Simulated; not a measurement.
# LiCs2F6Ga, a composed functional: a self-consistent calculation at fixed positions

Program: an electronic-structure code (development build), plane waves with its own PAW datasets. The cell is strained, with displaced atoms. It was generated, and needn't be a real material.

## Input

Lengths are in Å, energies in eV and positions fractional. Keys for the starting density, mixing and convergence are left out.

```yaml
crystal:
  lattice:
    - [3.135209, 5.469481, -0.033542]
    - [-3.037966, 5.413338, -0.04516]
    - [0.009456, -0.036982, 5.184569]
  atoms:
    - { symbol: Li, position: [0.006936, 0.966559, 0.518578] }
    - { symbol: Cs, position: [0.344105, 0.310794, 0.268036] }
    - { symbol: Cs, position: [0.675977, 0.669024, 0.734972] }
    - { symbol: F, position: [0.120077, 0.131174, 0.763323] }
    - { symbol: F, position: [0.749624, 0.11623, 0.71015] }
    - { symbol: F, position: [0.157014, 0.740734, 0.766579] }
    - { symbol: F, position: [0.330221, 0.82264, 0.24826] }
    - { symbol: F, position: [0.847609, 0.858489, 0.293399] }
    - { symbol: F, position: [0.827557, 0.225267, 0.263181] }
    - { symbol: Ga, position: [0.98115, 0.982362, 0.02078] }
kpoints:
  mp_grid: { grid: [2, 2, 3], shift: [0, 0, 0] }
magnetization:
  spin_polarized: false
scf:
  occupations: { method: fermi_dirac }
hamiltonian:
  pseudopotentials: { kind: paw }
  xc: { exchange: pbesol, correlation: pbesol, exx: { coeff: 0.384 } }
basis:
  ecutwfc: 420
```

## Result

The hybrid ran on the mesh above. Its free energy and density were then corrected to a 4×4×4 mesh, by adding the change that a PBEsol run showed between the two meshes.

- Free energy: -20056.2852 eV per cell, -2005.6285 eV per atom (its zero depends on the PAW datasets)
- Valence electrons: 76
- k-points at the start of the run: 8
- Spin: not polarised

Electrons near each atom are the smooth valence density's integral over a sphere (radii in Å: Li 1.40, Cs 1.40, F 0.96, Ga 1.40). The spheres may overlap, only waves up to 11 Å⁻¹ are summed, and the values aren't ionic charges.

| Atom | Electrons |
|---|---|
| Li 1 | 5.05 |
| Cs 2 | 6.69 |
| Cs 3 | 6.69 |
| F 4 | 6.75 |
| F 5 | 6.78 |
| F 6 | 6.79 |
| F 7 | 6.71 |
| F 8 | 6.76 |
| F 9 | 6.80 |
| Ga 10 | 12.65 |

Long-wave Fourier components of the smooth valence density, as its integral over the cell times exp(-iG·r), in electrons:

| h k l | d, Å | Re | Im |
|---|---|---|---|
| 1 1 0 | 5.440 | 24.1 | 3.87 |
| 1 0 0 | 5.411 | 19.3 | 3.56 |
| 0 1 0 | 5.327 | 25.2 | 3.27 |
| 0 0 1 | 5.184 | 4.54 | -1.08 |
| 1 1 -1 | 3.780 | 3.32 | -1.08 |
| 1 0 -1 | 3.750 | 6.66 | -6.99 |
| 1 0 1 | 3.736 | 8.37 | 1.00 |
| 0 1 -1 | 3.735 | 7.20 | 1.91 |
| 1 1 1 | 3.726 | 11.4 | -0.88 |
| 0 1 1 | 3.696 | 4.98 | 0.65 |
| 2 1 0 | 3.152 | 7.26 | 5.85 |
| 1 2 0 | 3.103 | 13.8 | 2.79 |
| 1 -1 0 | 3.086 | 9.61 | 4.62 |
| 2 2 0 | 2.720 | 1.02 | 3.80 |

This state isn't known to be the ground state.
